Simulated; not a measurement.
# ThTe, a composed functional: a self-consistent calculation at fixed positions

Program: an electronic-structure code (development build), plane waves with its own PAW datasets. The cell matches entry 1539714 of the Crystallography Open Database, at 1.026 times its volume per atom.

## Input

Lengths are in Å, energies in eV and positions fractional. Keys for the starting density, mixing and convergence are left out.

```yaml
crystal:
  lattice:
    - [3.870643, 0.0, 0.0]
    - [0.0, 3.870643, 0.0]
    - [0.0, 0.0, 3.870643]
  atoms:
    - { symbol: Th, position: [0.0, 0.0, 0.0] }
    - { symbol: Te, position: [0.5, 0.5, 0.5] }
kpoints:
  mp_grid: { grid: [5, 5, 5], shift: [0.5, 0.5, 0.5] }
magnetization:
  spin_polarized: false
scf:
  occupations: { method: fermi_dirac }
  lower_state_search: "off"
hamiltonian:
  pseudopotentials: { kind: paw }
  xc: { exchange: r2scan, correlation: pbe }
basis:
  ecutwfc: 500
```

## Result

- Free energy: -20239.3980 eV per cell, -10119.6990 eV per atom (its zero depends on the PAW datasets)
- Energy extrapolated to zero smearing: -20239.3702 eV per cell
- Valence electrons: 28
- k-points at the start of the run: 10
- Spin: not polarised

Electrons near each atom are the smooth valence density's integral over a sphere (radii in Å: Th 1.40, Te 1.40). The spheres may overlap, only waves up to 11 Å⁻¹ are summed, and the values aren't ionic charges.

| Atom | Electrons |
|---|---|
| Th 1 | 8.52 |
| Te 2 | 14.27 |

Long-wave Fourier components of the smooth valence density, as its integral over the cell times exp(-iG·r), in electrons:

| h k l | d, Å | Re | Im |
|---|---|---|---|
| 0 0 1 | 3.871 | -5.60 | 0.00 |
| 0 1 0 | 3.871 | -5.60 | 0.00 |
| 1 0 0 | 3.871 | -5.60 | 0.00 |
| 0 1 1 | 2.737 | 11.6 | 0.00 |
| 0 1 -1 | 2.737 | 11.6 | 0.00 |
| 1 0 1 | 2.737 | 11.6 | 0.00 |
| 1 0 -1 | 2.737 | 11.6 | 0.00 |
| 1 1 0 | 2.737 | 11.6 | 0.00 |
| 1 -1 0 | 2.737 | 11.6 | 0.00 |
| 1 1 1 | 2.235 | -5.28 | 0.00 |
| 1 1 -1 | 2.235 | -5.28 | 0.00 |
| 1 -1 1 | 2.235 | -5.28 | 0.00 |
| 1 -1 -1 | 2.235 | -5.28 | 0.00 |
| 0 0 2 | 1.935 | 6.63 | 0.00 |

This state isn't known to be the ground state.
